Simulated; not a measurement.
# Rb2Se2Na2Mg3Sb2, PBE: a self-consistent calculation at fixed positions

Program: an electronic-structure code (development build), plane waves with its own PAW datasets. The cell is a stack of two films. It was generated, and needn't be a real material.

## Input

Lengths are in Å, energies in eV and positions fractional. Keys for the starting density, mixing and convergence are left out.

```yaml
crystal:
  lattice:
    - [4.709885, -0.032249, 0.059845]
    - [0.051643, -7.54686, 0.001755]
    - [0.124617, -0.002282, 9.546706]
  atoms:
    - { symbol: Rb, position: [0.245674, 0.047767, 0.418682] }
    - { symbol: Rb, position: [0.748745, 0.761892, 0.131878] }
    - { symbol: Se, position: [0.270838, 0.616868, 0.41525] }
    - { symbol: Se, position: [0.768523, 0.217201, 0.144424] }
    - { symbol: Na, position: [0.755697, 0.41227, 0.409547] }
    - { symbol: Na, position: [0.251215, 0.418097, 0.139071] }
    - { symbol: Mg, position: [0.899609, 0.523369, 0.876118] }
    - { symbol: Sb, position: [0.931787, 0.273718, 0.63953] }
    - { symbol: Sb, position: [0.433557, 0.761381, 0.761988] }
    - { symbol: Mg, position: [0.917548, 0.896703, 0.643213] }
    - { symbol: Mg, position: [0.437754, 0.152292, 0.749971] }
kpoints:
  mp_grid: { grid: [4, 3, 2], shift: [0.0, 0.5, 0.5] }
magnetization:
  spin_polarized: false
scf:
  occupations: { method: methfessel_paxton, width: 0.1896 }
  lower_state_search: "off"
hamiltonian:
  pseudopotentials: { kind: paw }
  xc: pbe
basis:
  ecutwfc: 420
```

## Result

- Free energy: -39189.3886 eV per cell, -3562.6717 eV per atom (its zero depends on the PAW datasets)
- Energy extrapolated to zero smearing: -39189.3946 eV per cell
- Valence electrons: 128
- k-points at the start of the run: 12
- Spin: not polarised

Electrons near each atom are the smooth valence density's integral over a sphere (radii in Å: Rb 1.40, Se 1.40, Na 1.40, Mg 1.40, Sb 1.40). The spheres may overlap, only waves up to 11 Å⁻¹ are summed, and the values aren't ionic charges.

| Atom | Electrons |
|---|---|
| Rb 1 | 7.53 |
| Rb 2 | 7.46 |
| Se 3 | 14.94 |
| Se 4 | 14.93 |
| Na 5 | 8.46 |
| Na 6 | 8.33 |
| Mg 7 | 8.72 |
| Sb 8 | 13.31 |
| Sb 9 | 13.15 |
| Mg 10 | 8.92 |
| Mg 11 | 8.90 |

Long-wave Fourier components of the smooth valence density, as its integral over the cell times exp(-iG·r), in electrons:

| h k l | d, Å | Re | Im |
|---|---|---|---|
| 0 0 1 | 9.544 | -14.3 | 7.38 |
| 0 1 0 | 7.546 | -12.2 | -8.32 |
| 0 1 1 | 5.920 | -10.5 | 9.73 |
| 0 1 -1 | 5.919 | 6.18 | -15.4 |
| 0 0 2 | 4.772 | -16.3 | -12.6 |
| 1 0 0 | 4.708 | 6.32 | 6.02 |
| 1 0 1 | 4.266 | -4.24 | 14.6 |
| 1 0 -1 | 4.180 | -5.92 | 14.9 |
| 0 1 2 | 4.034 | -32.5 | -17.0 |
| 0 1 -2 | 4.033 | 11.5 | 19.9 |
| 1 1 0 | 4.019 | 11.9 | -8.75 |
| 1 -1 0 | 3.970 | -23.2 | 14.7 |
| 0 2 0 | 3.773 | -17.8 | -4.58 |
| 1 1 1 | 3.734 | -1.70 | -5.82 |

This state isn't known to be the ground state.
